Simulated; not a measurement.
# Al6Cr2, r2SCAN: a self-consistent calculation at fixed positions

Program: an electronic-structure code (development build), plane waves with its own PAW datasets. The system is an isolated atom, molecule or cluster in a periodic box.

## Input

Lengths are in Å, energies in eV and positions fractional. Keys for the starting density, mixing and convergence are left out.

```yaml
crystal:
  lattice:
    - [14.68277, 0.0, 0.0]
    - [0.0, 12.114958, 0.0]
    - [0.0, 0.0, 11.169837]
  atoms:
    - { symbol: Al, position: [0.442196657, 0.65776038, 0.516847397] }
    - { symbol: Cr, position: [0.57549019, 0.520761659, 0.510516778] }
    - { symbol: Al, position: [0.431710851, 0.488628648, 0.642404626] }
    - { symbol: Al, position: [0.53492843, 0.329698392, 0.527218208] }
    - { symbol: Al, position: [0.427940951, 0.473040081, 0.383291887] }
    - { symbol: Al, position: [0.598621382, 0.670301608, 0.357595374] }
    - { symbol: Al, position: [0.727961274, 0.603920589, 0.529662005] }
    - { symbol: Cr, position: [0.272038726, 0.380660722, 0.377361399] }
kpoints:
  mp_grid: { grid: [1, 1, 1], shift: [0.0, 0.0, 0.0] }
magnetization:
  spin_polarized: false
scf:
  occupations: { method: fermi_dirac }
  lower_state_search: "off"
hamiltonian:
  pseudopotentials: { kind: paw }
  xc: r2scan
basis:
  ecutwfc: 500
```

## Result

- Free energy: -9987.4238 eV per cell, -1248.4280 eV per atom (its zero depends on the PAW datasets)
- Energy extrapolated to zero smearing: -9987.1884 eV per cell
- Valence electrons: 46
- k-points at the start of the run: 1
- Spin: not polarised

Electrons near each atom are the smooth valence density's integral over a sphere (radii in Å: Al 1.40, Cr 1.40). The spheres may overlap, only waves up to 11 Å⁻¹ are summed, and the values aren't ionic charges.

| Atom | Electrons |
|---|---|
| Al 1 | 1.93 |
| Cr 2 | 13.39 |
| Al 3 | 1.87 |
| Al 4 | 1.83 |
| Al 5 | 1.90 |
| Al 6 | 1.76 |
| Al 7 | 1.72 |
| Cr 8 | 12.75 |

Long-wave Fourier components of the smooth valence density, as its integral over the cell times exp(-iG·r), in electrons:

| h k l | d, Å | Re | Im |
|---|---|---|---|
| 1 0 0 | 14.683 | -27.4 | -5.56 |
| 0 1 0 | 12.115 | -35.1 | -4.11 |
| 0 0 1 | 11.170 | -36.3 | -8.96 |
| 1 1 0 | 9.345 | 10.2 | 1.68 |
| 1 -1 0 | 9.345 | 32.9 | 4.75 |
| 1 0 1 | 8.890 | 13.9 | 2.95 |
| 1 0 -1 | 8.890 | 31.2 | 0.71 |
| 0 1 1 | 8.212 | 23.3 | 8.08 |
| 0 1 -1 | 8.212 | 33.2 | -3.36 |
| 2 0 0 | 7.341 | 0.54 | -5.62 |
| 1 1 1 | 7.167 | -3.81 | 7.52 |
| 1 1 -1 | 7.167 | -16.6 | -5.37 |
| 1 -1 1 | 7.167 | -19.3 | -8.58 |
| 1 -1 -1 | 7.167 | -32.8 | 5.43 |

This state isn't known to be the ground state.
